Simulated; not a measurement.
# Fe10As6, PBE: a self-consistent calculation at fixed positions

Program: an electronic-structure code (development build), plane waves with its own PAW datasets. The cell is a known structure type with other elements put in, then strained and with its atoms displaced. It was generated, and needn't be a real material.

## Input

Lengths are in Å, energies in eV and positions fractional. Keys for the starting density, mixing and convergence are left out.

```yaml
crystal:
  lattice:
    - [3.699799, 6.245648, 0.101219]
    - [-3.279358, 6.002906, 0.174398]
    - [-0.050943, 0.110776, 4.697638]
  atoms:
    - { symbol: Fe, position: [0.315866, 0.34199, 0.010611] }
    - { symbol: Fe, position: [0.664307, 0.650402, 0.50855] }
    - { symbol: Fe, position: [0.660575, 0.667023, 0.997466] }
    - { symbol: Fe, position: [0.342732, 0.323399, 0.492318] }
    - { symbol: Fe, position: [0.227646, 0.997827, 0.761429] }
    - { symbol: Fe, position: [0.994128, 0.231635, 0.245658] }
    - { symbol: Fe, position: [0.760152, 0.226127, 0.742889] }
    - { symbol: Fe, position: [0.771987, 0.993554, 0.265905] }
    - { symbol: Fe, position: [0.997362, 0.774304, 0.742328] }
    - { symbol: Fe, position: [0.221679, 0.774436, 0.245873] }
    - { symbol: As, position: [0.59683, 0.002031, 0.781845] }
    - { symbol: As, position: [0.010863, 0.598972, 0.280566] }
    - { symbol: As, position: [0.404154, 0.603711, 0.767984] }
    - { symbol: As, position: [0.398803, 0.002794, 0.245898] }
    - { symbol: As, position: [0.998938, 0.402706, 0.727435] }
    - { symbol: As, position: [0.588783, 0.416312, 0.244634] }
kpoints:
  mp_grid: { grid: [3, 3, 4], shift: [0.5, 0.5, 0.5] }
magnetization:
  spin_polarized: false
scf:
  occupations: { method: fermi_dirac }
  lower_state_search: "off"
hamiltonian:
  pseudopotentials: { kind: paw }
  xc: pbe
basis:
  ecutwfc: 420
```

## Result

- Free energy: -73936.7910 eV per cell, -4621.0494 eV per atom (its zero depends on the PAW datasets)
- Energy extrapolated to zero smearing: -73936.2637 eV per cell
- Valence electrons: 250
- k-points at the start of the run: 18
- Spin: not polarised

Electrons near each atom are the smooth valence density's integral over a sphere (radii in Å: Fe 1.40, As 1.40). The spheres may overlap, only waves up to 11 Å⁻¹ are summed, and the values aren't ionic charges.

| Atom | Electrons |
|---|---|
| Fe 1 | 16.40 |
| Fe 2 | 16.37 |
| Fe 3 | 16.44 |
| Fe 4 | 16.37 |
| Fe 5 | 15.81 |
| Fe 6 | 15.67 |
| Fe 7 | 15.76 |
| Fe 8 | 15.76 |
| Fe 9 | 15.73 |
| Fe 10 | 15.81 |
| As 11 | 14.63 |
| As 12 | 14.67 |
| As 13 | 14.65 |
| As 14 | 14.61 |
| As 15 | 14.59 |
| As 16 | 14.66 |

Long-wave Fourier components of the smooth valence density, as its integral over the cell times exp(-iG·r), in electrons:

| h k l | d, Å | Re | Im |
|---|---|---|---|
| 1 0 0 | 6.241 | -9.79 | -1.30 |
| 1 1 0 | 6.108 | -7.13 | -0.01 |
| 0 1 0 | 5.877 | -9.90 | 1.00 |
| 0 0 1 | 4.693 | -0.45 | -0.83 |
| 1 1 1 | 3.809 | 2.84 | -2.08 |
| 1 0 1 | 3.756 | -9.36 | -4.27 |
| 0 1 1 | 3.746 | 2.28 | 2.80 |
| 1 0 -1 | 3.746 | -2.42 | -2.77 |
| 1 1 -1 | 3.639 | -1.22 | -2.90 |
| 2 1 0 | 3.627 | 3.38 | 5.28 |
| 0 1 -1 | 3.593 | 4.94 | 0.41 |
| 1 -1 0 | 3.483 | 4.98 | -0.75 |
| 1 2 0 | 3.413 | 3.58 | 6.49 |
| 2 0 0 | 3.121 | -9.73 | -3.63 |

This state isn't known to be the ground state.
